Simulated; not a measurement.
# F6AsK, r2SCAN: a self-consistent calculation at fixed positions

Program: an electronic-structure code (development build), plane waves with its own PAW datasets. The cell is strained, with displaced atoms. It was generated, and needn't be a real material.

## Input

Lengths are in Å, energies in eV and positions fractional. Keys for the starting density, mixing and convergence are left out.

```yaml
crystal:
  lattice:
    - [3.477205, 2.132233, 2.410616]
    - [-3.542146, 2.059424, 2.573678]
    - [-0.095525, -4.091261, 2.403795]
  atoms:
    - { symbol: F, position: [0.2844, 0.306892, 0.947503] }
    - { symbol: F, position: [0.897157, 0.287226, 0.251412] }
    - { symbol: F, position: [0.277887, 0.902567, 0.188197] }
    - { symbol: F, position: [0.050226, 0.727635, 0.740721] }
    - { symbol: F, position: [0.718725, 0.631298, 0.048504] }
    - { symbol: F, position: [0.700394, 0.093878, 0.70803] }
    - { symbol: As, position: [0.986727, 0.993456, 0.020113] }
    - { symbol: K, position: [0.465107, 0.477076, 0.495309] }
kpoints:
  mp_grid: { grid: [4, 4, 4], shift: [0.5, 0.5, 0.0] }
magnetization:
  spin_polarized: false
scf:
  occupations: { method: methfessel_paxton, width: 0.0108 }
  lower_state_search: "off"
hamiltonian:
  pseudopotentials: { kind: paw }
  xc: r2scan
basis:
  ecutwfc: 500
```

## Result

- Free energy: -11265.1479 eV per cell, -1408.1435 eV per atom (its zero depends on the PAW datasets)
- Energy extrapolated to zero smearing: -11265.1479 eV per cell
- Valence electrons: 66
- k-points at the start of the run: 32
- Spin: not polarised

Electrons near each atom are the smooth valence density's integral over a sphere (radii in Å: F 0.96, As 1.40, K 1.40). The spheres may overlap, only waves up to 11 Å⁻¹ are summed, and the values aren't ionic charges.

| Atom | Electrons |
|---|---|
| F 1 | 6.67 |
| F 2 | 6.68 |
| F 3 | 6.88 |
| F 4 | 6.73 |
| F 5 | 6.62 |
| F 6 | 6.66 |
| As 7 | 15.63 |
| K 8 | 7.87 |

Long-wave Fourier components of the smooth valence density, as the integral over the cell of the density times exp(-iG·r), in electrons:

| h k l | d, Å | Re | Im |
|---|---|---|---|
| 0 1 0 | 4.803 | 6.73 | -1.58 |
| 0 0 1 | 4.675 | 17.5 | -1.11 |
| 1 0 0 | 4.670 | 10.7 | 1.18 |
| 1 0 -1 | 3.588 | 15.4 | -0.33 |
| 0 1 -1 | 3.521 | 13.1 | 1.74 |
| 1 -1 0 | 3.506 | 11.3 | -3.35 |
| 1 1 0 | 3.209 | 14.0 | 2.44 |
| 0 1 1 | 3.202 | 8.22 | 2.08 |
| 1 0 1 | 3.078 | 10.7 | -2.43 |
| 1 1 -1 | 2.881 | 19.4 | -1.64 |
| 1 -1 -1 | 2.868 | 13.1 | -4.13 |
| 1 -1 1 | 2.746 | 13.8 | -3.68 |
| 1 1 1 | 2.460 | -21.2 | -8.07 |
| 0 2 0 | 2.402 | 2.67 | 1.07 |

This state isn't known to be the ground state.
